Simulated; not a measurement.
# Se6Gd2Ba2Au2, PBE: a self-consistent calculation at fixed positions

Program: an electronic-structure code (development build), plane waves with its own PAW datasets. The cell is a slab in vacuum. It was generated, and needn't be a real material.

## Input

Lengths are in Å, energies in eV and positions fractional. Keys for the starting density, mixing and convergence are left out.

```yaml
crystal:
  lattice:
    - [4.258829, 0.0, 0.0]
    - [2.335643, 6.834296, 0.0]
    - [0.0, 0.0, 17.962477]
  atoms:
    - { symbol: Se, position: [0.337107, 0.312998, 0.358138] }
    - { symbol: Se, position: [0.641112, 0.717378, 0.061877] }
    - { symbol: Se, position: [0.612209, 0.754973, 0.421668] }
    - { symbol: Se, position: [0.367657, 0.289695, 0.124621] }
    - { symbol: Gd, position: [0.953408, 0.043845, 0.392913] }
    - { symbol: Gd, position: [0.995106, 0.002676, 0.0843] }
    - { symbol: Ba, position: [0.747255, 0.513232, 0.24119] }
    - { symbol: Ba, position: [0.218989, 0.534361, 0.542859] }
    - { symbol: Se, position: [0.071745, 0.866734, 0.242979] }
    - { symbol: Se, position: [0.880391, 0.193275, 0.537648] }
    - { symbol: Au, position: [0.446106, 0.083234, 0.242586] }
    - { symbol: Au, position: [0.503739, 0.960818, 0.539184] }
kpoints:
  mp_grid: { grid: [5, 3, 1], shift: [0.0, 0.5, 0.0] }
magnetization:
  spin_polarized: false
scf:
  occupations: { method: fermi_dirac }
  lower_state_search: "off"
hamiltonian:
  pseudopotentials: { kind: paw }
  xc: pbe
basis:
  ecutwfc: 420
```

## Result

- Free energy: -89677.5203 eV per cell, -7473.1267 eV per atom (its zero depends on the PAW datasets)
- Energy extrapolated to zero smearing: -89676.6391 eV per cell
- Valence electrons: 190
- k-points at the start of the run: 8
- Spin: not polarised

Electrons near each atom are the smooth valence density's integral over a sphere (radii in Å: Se 1.40, Gd 1.40, Ba 1.40, Au 1.40). The spheres may overlap, only waves up to 11 Å⁻¹ are summed, and the values aren't ionic charges.

| Atom | Electrons |
|---|---|
| Se 1 | 15.12 |
| Se 2 | 14.92 |
| Se 3 | 15.07 |
| Se 4 | 15.05 |
| Gd 5 | 15.85 |
| Gd 6 | 15.75 |
| Ba 7 | 7.37 |
| Ba 8 | 7.34 |
| Se 9 | 15.15 |
| Se 10 | 15.11 |
| Au 11 | 17.95 |
| Au 12 | 17.84 |

Long-wave Fourier components of the smooth valence density, as its integral over the cell times exp(-iG·r), in electrons:

| h k l | d, Å | Re | Im |
|---|---|---|---|
| 0 0 1 | 17.962 | -37.2 | -90.2 |
| 0 0 2 | 8.981 | 23.3 | -20.4 |
| 0 1 0 | 6.834 | 50.3 | -8.15 |
| 0 1 1 | 6.388 | -19.9 | -12.8 |
| 0 1 -1 | 6.388 | -7.77 | 32.8 |
| 0 0 3 | 5.987 | -20.4 | -9.66 |
| 0 1 2 | 5.439 | 2.91 | 3.22 |
| 0 1 -2 | 5.439 | 7.92 | 15.9 |
| 0 1 3 | 4.504 | -1.49 | 12.0 |
| 0 1 -3 | 4.504 | -19.3 | -0.19 |
| 0 0 4 | 4.491 | 2.64 | -34.6 |
| 1 1 0 | 4.100 | -10.7 | 0.52 |
| 1 0 0 | 4.030 | -14.2 | 0.88 |
| 1 1 1 | 3.997 | 13.5 | 9.21 |

This state isn't known to be the ground state.
